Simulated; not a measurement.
# As8Li4Zn2, PBEsol: a self-consistent calculation at fixed positions

Program: an electronic-structure code (development build), plane waves with its own PAW datasets. The cell is a known structure type with other elements put in, at an estimated volume. It was generated, and needn't be a real material.

## Input

Lengths are in Å, energies in eV and positions fractional. Keys for the starting density, mixing and convergence are left out.

```yaml
crystal:
  lattice:
    - [0.0, 4.964066, 4.964066]
    - [4.964066, 0.0, 4.964066]
    - [4.964066, 4.964066, 0.0]
  atoms:
    - { symbol: As, position: [0.25286, 0.25286, 0.25286] }
    - { symbol: As, position: [0.25858, 0.74714, 0.74714] }
    - { symbol: As, position: [0.25286, 0.25286, 0.74142] }
    - { symbol: As, position: [0.74714, 0.25858, 0.74714] }
    - { symbol: As, position: [0.74142, 0.25286, 0.25286] }
    - { symbol: As, position: [0.74714, 0.74714, 0.74714] }
    - { symbol: As, position: [0.25286, 0.74142, 0.25286] }
    - { symbol: As, position: [0.74714, 0.74714, 0.25858] }
    - { symbol: Li, position: [0.5, 0.5, 0.5] }
    - { symbol: Li, position: [0.0, 0.5, 0.5] }
    - { symbol: Li, position: [0.5, 0.5, 0.0] }
    - { symbol: Li, position: [0.5, 0.0, 0.5] }
    - { symbol: Zn, position: [0.125, 0.125, 0.125] }
    - { symbol: Zn, position: [0.875, 0.875, 0.875] }
kpoints:
  mp_grid: { grid: [3, 3, 3], shift: [0.0, 0.0, 0.0] }
magnetization:
  spin_polarized: false
scf:
  occupations: { method: fermi_dirac }
  lower_state_search: "off"
hamiltonian:
  pseudopotentials: { kind: paw }
  xc: pbesol
basis:
  ecutwfc: 420
```

## Result

- Free energy: -45872.4949 eV per cell, -3276.6068 eV per atom (its zero depends on the PAW datasets)
- Energy extrapolated to zero smearing: -45872.3601 eV per cell
- Valence electrons: 156
- k-points at the start of the run: 4
- Spin: not polarised

Electrons near each atom are the smooth valence density's integral over a sphere (radii in Å: As 1.40, Li 1.40, Zn 1.40). The spheres may overlap, only waves up to 11 Å⁻¹ are summed, and the values aren't ionic charges.

| Atom | Electrons |
|---|---|
| As 1 | 13.97 |
| As 2 | 13.97 |
| As 3 | 13.97 |
| As 4 | 13.97 |
| As 5 | 13.97 |
| As 6 | 13.97 |
| As 7 | 13.97 |
| As 8 | 13.97 |
| Li 9 | 3.37 |
| Li 10 | 3.37 |
| Li 11 | 3.37 |
| Li 12 | 3.37 |
| Zn 13 | 12.30 |
| Zn 14 | 12.30 |

Long-wave Fourier components of the smooth valence density, as its integral over the cell times exp(-iG·r), in electrons:

| h k l | d, Å | Re | Im |
|---|---|---|---|
| 0 0 1 | 5.732 | 7.21 | 0.00 |
| 0 1 0 | 5.732 | 7.21 | 0.00 |
| 1 0 0 | 5.732 | 7.21 | 0.00 |
| 1 1 1 | 5.732 | -7.21 | 0.00 |
| 1 2 1 | 3.510 | -18.4 | 0.00 |
| 2 1 1 | 3.510 | -18.4 | 0.00 |
| 0 1 -1 | 3.510 | 18.4 | 0.00 |
| 1 0 -1 | 3.510 | 18.4 | 0.00 |
| 1 1 2 | 3.510 | -18.4 | 0.00 |
| 1 -1 0 | 3.510 | 18.4 | 0.00 |
| 0 1 2 | 2.993 | -14.9 | 0.00 |
| 0 2 1 | 2.993 | -14.9 | 0.00 |
| 1 0 2 | 2.993 | -14.9 | 0.00 |
| 1 1 -1 | 2.993 | 14.9 | 0.00 |

This state isn't known to be the ground state.
